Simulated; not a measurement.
# CrCaF6, LDA with spin-orbit coupling: a self-consistent calculation at fixed positions

Program: an electronic-structure code (development build), plane waves with its own PAW datasets. The cell is strained, with displaced atoms. It was generated, and needn't be a real material.

## Input

Lengths are in Å, energies in eV and positions fractional. Keys for the starting density, mixing and convergence are left out.

```yaml
crystal:
  lattice:
    - [2.704239, 4.678439, 0.002373]
    - [-2.713595, 4.683841, 0.007592]
    - [-0.001496, -3.115673, 4.782487]
  atoms:
    - { symbol: Cr, position: [0.005689, 0.993477, 0.957577], spin: 3, spin_axis: [-0.00026, -0.54586, 0.83788] }
    - { symbol: Ca, position: [0.485607, 0.538769, 0.48262] }
    - { symbol: F, position: [0.211467, 0.59647, 0.753477] }
    - { symbol: F, position: [0.942067, 0.21939, 0.799276] }
    - { symbol: F, position: [0.627412, 0.955482, 0.786934] }
    - { symbol: F, position: [0.782292, 0.349954, 0.205487] }
    - { symbol: F, position: [0.115966, 0.7985, 0.273284] }
    - { symbol: F, position: [0.377069, 0.095267, 0.265221] }
kpoints:
  mp_grid: { grid: [4, 4, 4], shift: [0.5, 0.5, 0.0] }
magnetization:
  noncollinear: true
  spin_orbit: true
scf:
  occupations: { method: fermi_dirac }
hamiltonian:
  pseudopotentials: { kind: paw_fr }
  xc: lda
basis:
  ecutwfc: 420
```

## Result

- Free energy: -9863.4870 eV per cell, -1232.9359 eV per atom (its zero depends on the PAW datasets)
- Energy extrapolated to zero smearing: -9863.4006 eV per cell
- Valence electrons: 66
- k-points at the start of the run: 64
- Spin: spinor wavefunctions
- Total spin moment of the cell: about (1.6, -1.1, 0.4) μB

Electrons near each atom are the smooth valence density's integral over a sphere (radii in Å: Cr 1.40, Ca 1.40, F 0.96). The spheres may overlap, only waves up to 11 Å⁻¹ are summed, and the values aren't ionic charges. The spin moments are the program's own, under a smooth weight round each atom that overlaps its neighbours', so an atom can show some of a neighbour's spin and they needn't add up to the total.

| Atom | Electrons | Spin moment (x, y, z), μB |
|---|---|---|
| Cr 1 | 14.46 | 1.43, -1.01, 0.34 |
| Ca 2 | 8.62 | 0.00, 0.00, 0.00 |
| F 3 | 6.62 | 0.09, -0.07, 0.02 |
| F 4 | 6.72 | 0.21, -0.15, 0.05 |
| F 5 | 6.65 | 0.11, -0.07, 0.03 |
| F 6 | 6.64 | 0.06, -0.04, 0.01 |
| F 7 | 6.68 | 0.02, -0.01, 0.00 |
| F 8 | 6.61 | 0.04, -0.03, 0.01 |

Long-wave Fourier components of the smooth valence density, as its integral over the cell times exp(-iG·r), in electrons:

| h k l | d, Å | Re | Im |
|---|---|---|---|
| 0 0 1 | 4.786 | 7.26 | 1.77 |
| 0 1 0 | 4.465 | 9.52 | -1.26 |
| 1 0 0 | 4.453 | 8.26 | -2.89 |
| 1 1 -1 | 4.448 | 10.7 | -0.17 |
| 1 1 0 | 3.925 | 20.5 | 0.23 |
| 1 0 -1 | 3.925 | 20.4 | -0.35 |
| 0 1 -1 | 3.923 | 18.1 | -6.32 |
| 0 1 1 | 2.855 | 12.0 | -2.25 |
| 1 0 1 | 2.849 | 12.0 | 7.96 |
| 1 1 -2 | 2.845 | 11.8 | -6.61 |
| 1 -1 0 | 2.709 | -1.58 | 2.15 |
| 1 2 -1 | 2.707 | -1.86 | -4.44 |
| 2 1 -1 | 2.702 | 0.97 | -2.95 |
| 1 1 1 | 2.450 | -1.22 | -1.87 |

This state isn't known to be the ground state.
